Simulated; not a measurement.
# F6ZrPb, a composed functional: a self-consistent calculation at fixed positions

Program: an electronic-structure code (development build), plane waves with its own PAW datasets. The cell is a known structure type with other elements put in, at an estimated volume, with no exact symmetry. It was generated, and needn't be a real material.

## Input

Lengths are in Å, energies in eV and positions fractional. Keys for the starting density, mixing and convergence are left out.

```yaml
crystal:
  lattice:
    - [4.61912732, 0.00261226, 0.08815328]
    - [-0.54672953, 4.67444765, -0.05442117]
    - [-0.46294729, -0.6748259, 4.69607647]
  atoms:
    - { symbol: F, position: [0.287867, 0.281818, 0.893709] }
    - { symbol: F, position: [0.860209, 0.254545, 0.240695] }
    - { symbol: F, position: [0.238594, 0.858843, 0.261325] }
    - { symbol: F, position: [0.716951, 0.710129, 0.1062] }
    - { symbol: F, position: [0.722979, 0.14309, 0.732948] }
    - { symbol: F, position: [0.150069, 0.748915, 0.737364] }
    - { symbol: Zr, position: [0.532542, 0.4888, 0.496088] }
    - { symbol: Pb, position: [0.988519, 0.982284, 0.99595] }
kpoints:
  mp_grid: { grid: [4, 4, 4], shift: [0.5, 0.5, 0.5] }
magnetization:
  spin_polarized: false
scf:
  occupations: { method: fermi_dirac }
  lower_state_search: "off"
hamiltonian:
  pseudopotentials: { kind: paw }
  xc: { exchange: { rpbe: 0.33, pbe: 0.67 }, correlation: pbe }
basis:
  ecutwfc: 420
```

## Result

- Free energy: -20945.3432 eV per cell, -2618.1679 eV per atom (its zero depends on the PAW datasets)
- Energy extrapolated to zero smearing: -20945.2544 eV per cell
- Valence electrons: 68
- k-points at the start of the run: 32
- Spin: not polarised

Electrons near each atom are the smooth valence density's integral over a sphere (radii in Å: F 0.96, Zr 1.40, Pb 1.40). The spheres may overlap, only waves up to 11 Å⁻¹ are summed, and the values aren't ionic charges.

| Atom | Electrons |
|---|---|
| F 1 | 6.76 |
| F 2 | 6.89 |
| F 3 | 6.84 |
| F 4 | 6.85 |
| F 5 | 6.78 |
| F 6 | 6.87 |
| Zr 7 | 9.65 |
| Pb 8 | 13.94 |

Long-wave Fourier components of the smooth valence density, as its integral over the cell times exp(-iG·r), in electrons:

| h k l | d, Å | Re | Im |
|---|---|---|---|
| 0 0 1 | 4.697 | 10.6 | 0.10 |
| 0 1 0 | 4.621 | 6.75 | 0.43 |
| 1 0 0 | 4.568 | 6.35 | 2.09 |
| 0 1 -1 | 3.576 | 8.27 | 0.11 |
| 1 -1 0 | 3.480 | 7.98 | -3.72 |
| 1 0 -1 | 3.445 | 8.29 | 1.06 |
| 1 0 1 | 3.128 | 16.1 | -1.63 |
| 0 1 1 | 3.070 | 15.0 | 1.17 |
| 1 1 0 | 3.058 | 20.0 | 1.08 |
| 1 -1 1 | 2.852 | 11.0 | 0.56 |
| 1 1 -1 | 2.780 | 9.54 | 1.82 |
| 1 -1 -1 | 2.744 | 10.5 | 2.12 |
| 1 1 1 | 2.389 | -20.6 | 0.46 |
| 0 0 2 | 2.349 | -6.37 | -1.13 |

This state isn't known to be the ground state.
